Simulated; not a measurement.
# Se6AuO2, r2SCAN: a self-consistent calculation at fixed positions

Program: an electronic-structure code (development build), plane waves with its own PAW datasets. The cell is a known structure type with other elements put in, then strained and with its atoms displaced. It was generated, and needn't be a real material.

## Input

Lengths are in Å, energies in eV and positions fractional. Keys for the starting density, mixing and convergence are left out.

```yaml
crystal:
  lattice:
    - [6.116409, -0.008267, 0.003299]
    - [-1.300107, 6.046341, -0.021883]
    - [-0.063595, -1.285334, 6.055422]
  atoms:
    - { symbol: Se, position: [0.311641, 0.952468, 0.197648] }
    - { symbol: Se, position: [0.69312, 0.044131, 0.792027] }
    - { symbol: Au, position: [0.999581, 0.995763, 0.997937] }
    - { symbol: Se, position: [0.225613, 0.315727, 0.9107] }
    - { symbol: Se, position: [0.77565, 0.674016, 0.085877] }
    - { symbol: O, position: [0.45971, 0.565021, 0.451466] }
    - { symbol: O, position: [0.538347, 0.433572, 0.553436] }
    - { symbol: Se, position: [0.083556, 0.763493, 0.675894] }
    - { symbol: Se, position: [0.919955, 0.235801, 0.320962] }
kpoints:
  mp_grid: { grid: [3, 3, 3], shift: [0.0, 0.5, 0.0] }
magnetization:
  spin_polarized: false
scf:
  occupations: { method: fermi_dirac }
  lower_state_search: "off"
hamiltonian:
  pseudopotentials: { kind: paw }
  xc: r2scan
basis:
  ecutwfc: 500
```

## Result

- Free energy: -47156.0676 eV per cell, -5239.5631 eV per atom (its zero depends on the PAW datasets)
- Energy extrapolated to zero smearing: -47155.8802 eV per cell
- Valence electrons: 127
- k-points at the start of the run: 14
- Spin: not polarised

Electrons near each atom are the smooth valence density's integral over a sphere (radii in Å: Se 1.40, Au 1.40, O 0.95). The spheres may overlap, only waves up to 11 Å⁻¹ are summed, and the values aren't ionic charges.

| Atom | Electrons |
|---|---|
| Se 1 | 14.78 |
| Se 2 | 14.77 |
| Au 3 | 18.61 |
| Se 4 | 14.81 |
| Se 5 | 14.80 |
| O 6 | 5.70 |
| O 7 | 5.70 |
| Se 8 | 14.80 |
| Se 9 | 14.78 |

Long-wave Fourier components of the smooth valence density, as its integral over the cell times exp(-iG·r), in electrons:

| h k l | d, Å | Re | Im |
|---|---|---|---|
| 0 0 1 | 6.051 | 26.2 | 0.78 |
| 1 0 0 | 5.969 | 24.7 | -0.15 |
| 0 1 0 | 5.908 | 23.8 | 0.29 |
| 0 1 -1 | 4.759 | 23.7 | -0.30 |
| 1 -1 0 | 4.749 | 18.1 | -0.59 |
| 1 0 -1 | 4.371 | 13.9 | -0.30 |
| 1 0 1 | 4.137 | 15.3 | -0.18 |
| 1 -1 1 | 3.987 | 20.4 | -0.59 |
| 0 1 1 | 3.841 | 16.5 | 0.86 |
| 1 1 0 | 3.805 | 11.4 | -0.28 |
| 1 -1 -1 | 3.526 | 26.4 | -2.18 |
| 1 1 -1 | 3.502 | 22.5 | -1.30 |
| 0 0 2 | 3.026 | -2.96 | -1.13 |
| 1 1 1 | 2.998 | -59.7 | -0.89 |

This state isn't known to be the ground state.
